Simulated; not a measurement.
# DyPd3B, r2SCAN: a self-consistent calculation at fixed positions

Program: an electronic-structure code (development build), plane waves with its own PAW datasets. The cell is strained, with displaced atoms. It was generated, and needn't be a real material.

## Input

Lengths are in Å, energies in eV and positions fractional. Keys for the starting density, mixing and convergence are left out.

```yaml
crystal:
  lattice:
    - [3.937127, 0.077111, -0.036515]
    - [0.077111, 4.057848, -0.010444]
    - [-0.036515, -0.010444, 4.046236]
  atoms:
    - { symbol: Dy, position: [0.016631, 0.999811, 0.004947], spin: 5.0 }
    - { symbol: Pd, position: [0.010761, 0.508595, 0.509845], spin: 1.0 }
    - { symbol: Pd, position: [0.504421, 0.999433, 0.505142], spin: 1.0 }
    - { symbol: Pd, position: [0.51104, 0.50048, 0.998663], spin: 1.0 }
    - { symbol: B, position: [0.497525, 0.495577, 0.499043] }
kpoints:
  mp_grid: { grid: [5, 5, 5], shift: [0.5, 0.0, 0.5] }
magnetization:
  spin_polarized: true
scf:
  occupations: { method: fermi_dirac }
hamiltonian:
  pseudopotentials: { kind: paw }
  xc: r2scan
basis:
  ecutwfc: 500
```

## Result

- Free energy: -31733.2641 eV per cell, -6346.6528 eV per atom (its zero depends on the PAW datasets)
- Energy extrapolated to zero smearing: -31733.1928 eV per cell
- Valence electrons: 77
- k-points at the start of the run: 63
- Spin: collinear
- Total spin moment of the cell: about 4.9 μB

Electrons near each atom are the smooth valence density's integral over a sphere (radii in Å: Dy 1.40, Pd 1.40, B 1.15). The spheres may overlap, only waves up to 11 Å⁻¹ are summed, and the values aren't ionic charges. The spin moments are the program's own, from other spheres that don't overlap.

| Atom | Electrons | Spin moment, μB |
|---|---|---|
| Dy 1 | 18.10 | 4.71 |
| Pd 2 | 18.02 | 0.01 |
| Pd 3 | 17.94 | 0.01 |
| Pd 4 | 17.95 | 0.02 |
| B 5 | 3.86 | 0.01 |

Long-wave Fourier components of the smooth valence density, as its integral over the cell times exp(-iG·r), in electrons:

| h k l | d, Å | Re | Im |
|---|---|---|---|
| 0 1 0 | 4.056 | -0.91 | 0.81 |
| 0 0 1 | 4.046 | -0.90 | 0.96 |
| 1 0 0 | 3.934 | -0.98 | -1.18 |
| 1 1 0 | 2.880 | 2.22 | -0.36 |
| 0 1 -1 | 2.871 | 2.20 | 0.24 |
| 0 1 1 | 2.858 | 2.12 | -1.35 |
| 1 0 -1 | 2.846 | 2.19 | 0.12 |
| 1 0 1 | 2.795 | 2.14 | -0.14 |
| 1 -1 0 | 2.771 | 2.06 | -1.50 |
| 1 1 -1 | 2.365 | 37.1 | -2.01 |
| 1 1 1 | 2.328 | 36.3 | -4.16 |
| 1 -1 -1 | 2.296 | 35.9 | -0.97 |
| 1 -1 1 | 2.276 | 35.5 | -3.09 |
| 0 2 0 | 2.028 | 31.8 | -0.75 |

This state isn't known to be the ground state. An open f shell has many self-consistent states, and a run often ends in a higher one.
